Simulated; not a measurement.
# YGe2Pt2, r2SCAN with spin-orbit coupling: a self-consistent calculation at fixed positions

Program: an electronic-structure code (development build), plane waves with its own PAW datasets. The cell is a known structure type with other elements put in, at an estimated volume. It was generated, and needn't be a real material.

## Input

Lengths are in Å, energies in eV and positions fractional. Keys for the starting density, mixing and convergence are left out.

```yaml
crystal:
  lattice:
    - [0.0, 4.21073, 0.0]
    - [4.21073, 0.0, 0.0]
    - [2.105365, 2.105365, -4.96586]
  atoms:
    - { symbol: "Y", position: [0.0, 0.0, 0.0] }
    - { symbol: Ge, position: [0.375, 0.375, 0.25] }
    - { symbol: Ge, position: [0.625, 0.625, 0.75] }
    - { symbol: Pt, position: [0.75, 0.25, 0.5] }
    - { symbol: Pt, position: [0.25, 0.75, 0.5] }
kpoints:
  mp_grid: { grid: [5, 5, 4], shift: [0.0, 0.0, 0.0] }
magnetization:
  noncollinear: true
  spin_orbit: true
scf:
  occupations: { method: fermi_dirac, width: 0.0262 }
hamiltonian:
  pseudopotentials: { kind: paw_fr }
  xc: r2scan
basis:
  ecutwfc: 500
```

## Result

- Free energy: -37483.2786 eV per cell, -7496.6557 eV per atom (its zero depends on the PAW datasets)
- Energy extrapolated to zero smearing: -37483.2755 eV per cell
- Valence electrons: 75
- k-points at the start of the run: 33
- Spin: spinor wavefunctions, with every site's spin moment under 0.01 μB

Electrons near each atom are the smooth valence density's integral over a sphere (radii in Å: Y 1.40, Ge 1.40, Pt 1.40). The spheres may overlap, only waves up to 11 Å⁻¹ are summed, and the values aren't ionic charges.

| Atom | Electrons |
|---|---|
| Y 1 | 8.77 |
| Ge 2 | 13.55 |
| Ge 3 | 13.55 |
| Pt 4 | 17.39 |
| Pt 5 | 17.39 |

Long-wave Fourier components of the smooth valence density, as the integral over the cell of the density times exp(-iG·r), in electrons:

| h k l | d, Å | Re | Im |
|---|---|---|---|
| 0 0 1 | 4.966 | -21.7 | 0.00 |
| 0 1 0 | 3.877 | -8.85 | 0.00 |
| 0 1 1 | 3.877 | -8.85 | 0.00 |
| 1 0 0 | 3.877 | -8.85 | 0.00 |
| 1 0 1 | 3.877 | -8.85 | 0.00 |
| 1 1 1 | 2.977 | 2.71 | 0.00 |
| 1 -1 0 | 2.977 | 2.70 | 0.00 |
| 0 1 2 | 2.603 | 16.8 | 0.00 |
| 0 1 -1 | 2.603 | 16.8 | 0.00 |
| 1 0 2 | 2.603 | 16.8 | 0.00 |
| 1 0 -1 | 2.603 | 16.8 | 0.00 |
| 1 1 0 | 2.554 | 22.6 | 0.00 |
| 1 1 2 | 2.554 | 22.5 | 0.00 |
| 1 -1 1 | 2.554 | 22.6 | 0.00 |

This state isn't known to be the ground state.
